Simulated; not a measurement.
# S6Ba2Ag2Er2, PBE: a self-consistent calculation at fixed positions

Program: an electronic-structure code (development build), plane waves with its own PAW datasets. The cell matches entry 1509220 of the Crystallography Open Database, at 1.032 times its volume per atom.

## Input

Lengths are in Å, energies in eV and positions fractional. Keys for the starting density, mixing and convergence are left out.

```yaml
crystal:
  lattice:
    - [0.0, 4.056724, 0.0]
    - [8.762282, -2.028362, 0.0]
    - [1.968098, 0.0, -8.371325]
  atoms:
    - { symbol: S, position: [0.5, 0.0, 0.5] }
    - { symbol: S, position: [0.6764, 0.3528, 0.6986] }
    - { symbol: S, position: [0.3236, 0.6472, 0.3014] }
    - { symbol: S, position: [0.0, 0.0, 0.0] }
    - { symbol: S, position: [0.3263, 0.6526, 0.8683] }
    - { symbol: S, position: [0.6737, 0.3474, 0.1317] }
    - { symbol: Ba, position: [0.136, 0.272, 0.4315] }
    - { symbol: Ba, position: [0.864, 0.728, 0.5685] }
    - { symbol: Ag, position: [0.5138, 0.0276, 0.7911] }
    - { symbol: Ag, position: [0.4862, 0.9724, 0.2089] }
    - { symbol: Er, position: [0.1638, 0.3276, 0.9195] }
    - { symbol: Er, position: [0.8362, 0.6724, 0.0805] }
kpoints:
  mp_grid: { grid: [5, 2, 2], shift: [0.5, 0.0, 0.0] }
magnetization:
  spin_polarized: false
scf:
  occupations: { method: cold, width: 0.1293 }
  lower_state_search: "off"
hamiltonian:
  pseudopotentials: { kind: paw }
  xc: pbe
basis:
  ecutwfc: 420
```

## Result

- Free energy: -56682.0301 eV per cell, -4723.5025 eV per atom (its zero depends on the PAW datasets)
- Energy extrapolated to zero smearing: -56682.0546 eV per cell
- Valence electrons: 138
- k-points at the start of the run: 12
- Spin: not polarised

Electrons near each atom are the smooth valence density's integral over a sphere (radii in Å: S 1.32, Ba 1.40, Ag 1.40, Er 1.40). The spheres may overlap, only waves up to 11 Å⁻¹ are summed, and the values aren't ionic charges.

| Atom | Electrons |
|---|---|
| S 1 | 5.38 |
| S 2 | 5.34 |
| S 3 | 5.34 |
| S 4 | 5.32 |
| S 5 | 5.35 |
| S 6 | 5.35 |
| Ba 7 | 7.37 |
| Ba 8 | 7.37 |
| Ag 9 | 17.94 |
| Ag 10 | 17.94 |
| Er 11 | 19.95 |
| Er 12 | 19.95 |

Long-wave Fourier components of the smooth valence density, as its integral over the cell times exp(-iG·r), in electrons:

| h k l | d, Å | Re | Im |
|---|---|---|---|
| 0 1 0 | 8.530 | 11.8 | 0.00 |
| 0 0 1 | 8.371 | 33.5 | 0.00 |
| 0 1 1 | 6.803 | 10.2 | 0.00 |
| 0 1 -1 | 5.390 | -24.8 | 0.00 |
| 0 2 0 | 4.265 | 1.75 | 0.00 |
| 0 2 1 | 4.210 | -5.65 | 0.00 |
| 0 0 2 | 4.186 | -0.05 | 0.00 |
| 0 1 2 | 4.152 | 2.90 | 0.00 |
| 1 0 0 | 3.947 | -12.5 | 0.00 |
| 1 -1 0 | 3.947 | -12.5 | 0.00 |
| 1 0 1 | 3.645 | 14.4 | 0.00 |
| 1 -1 -1 | 3.645 | 14.4 | 0.00 |
| 1 0 -1 | 3.499 | 0.80 | 0.00 |
| 1 -1 1 | 3.499 | 0.80 | 0.00 |

This state isn't known to be the ground state.
